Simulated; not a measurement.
# ScPt3, a composed functional: a self-consistent calculation at fixed positions

Program: an electronic-structure code (development build), plane waves with its own PAW datasets. The cell is strained, with displaced atoms. It was generated, and needn't be a real material.

## Input

Lengths are in Å, energies in eV and positions fractional. Keys for the starting density, mixing and convergence are left out.

```yaml
crystal:
  lattice:
    - [3.958143, 0.060786, -0.040209]
    - [0.060786, 3.98177, -0.052441]
    - [-0.040209, -0.052441, 3.948572]
  atoms:
    - { symbol: Sc, position: [0.995739, 0.957671, 0.017195] }
    - { symbol: Pt, position: [0.953397, 0.522333, 0.50079] }
    - { symbol: Pt, position: [0.490142, 0.987684, 0.49796] }
    - { symbol: Pt, position: [0.435919, 0.540053, 0.99857] }
kpoints:
  mp_grid: { grid: [3, 3, 3], shift: [0, 0, 0] }
magnetization:
  spin_polarized: false
scf:
  occupations: { method: fermi_dirac, width: 0.0245 }
hamiltonian:
  pseudopotentials: { kind: paw }
  xc: { exchange: pbesol, correlation: pbesol, exx: { coeff: 0.445 } }
basis:
  ecutwfc: 420
```

## Result

The hybrid ran on the mesh above. Its free energy and density were then corrected to a 5×5×5 mesh, by adding the change that a PBEsol run showed between the two meshes.

- Free energy: -39483.5149 eV per cell, -9870.8787 eV per atom (its zero depends on the PAW datasets)
- Valence electrons: 65
- k-points at the start of the run: 14
- Spin: not polarised

Electrons near each atom are the smooth valence density's integral over a sphere (radii in Å: Sc 1.40, Pt 1.40). The spheres may overlap, only waves up to 11 Å⁻¹ are summed, and the values aren't ionic charges.

| Atom | Electrons |
|---|---|
| Sc 1 | 9.91 |
| Pt 2 | 17.23 |
| Pt 3 | 17.23 |
| Pt 4 | 17.27 |

Long-wave Fourier components of the smooth valence density, as its integral over the cell times exp(-iG·r), in electrons:

| h k l | d, Å | Re | Im |
|---|---|---|---|
| 0 1 0 | 3.979 | -5.47 | 8.32 |
| 1 0 0 | 3.956 | -5.17 | -2.04 |
| 0 0 1 | 3.947 | -5.75 | -0.83 |
| 1 1 0 | 2.849 | -4.56 | 0.31 |
| 0 1 -1 | 2.839 | -4.49 | 2.84 |
| 1 0 -1 | 2.822 | -3.18 | -5.68 |
| 1 0 1 | 2.767 | -3.05 | -6.63 |
| 0 1 1 | 2.767 | -4.13 | 1.00 |
| 1 -1 0 | 2.764 | -5.58 | 0.64 |
| 1 1 -1 | 2.347 | 28.8 | 5.37 |
| 1 1 1 | 2.275 | 27.8 | 4.43 |
| 1 -1 1 | 2.269 | 25.3 | 6.42 |
| 1 -1 -1 | 2.260 | 25.5 | 7.12 |
| 0 2 0 | 1.990 | 21.2 | -1.81 |

This state isn't known to be the ground state.
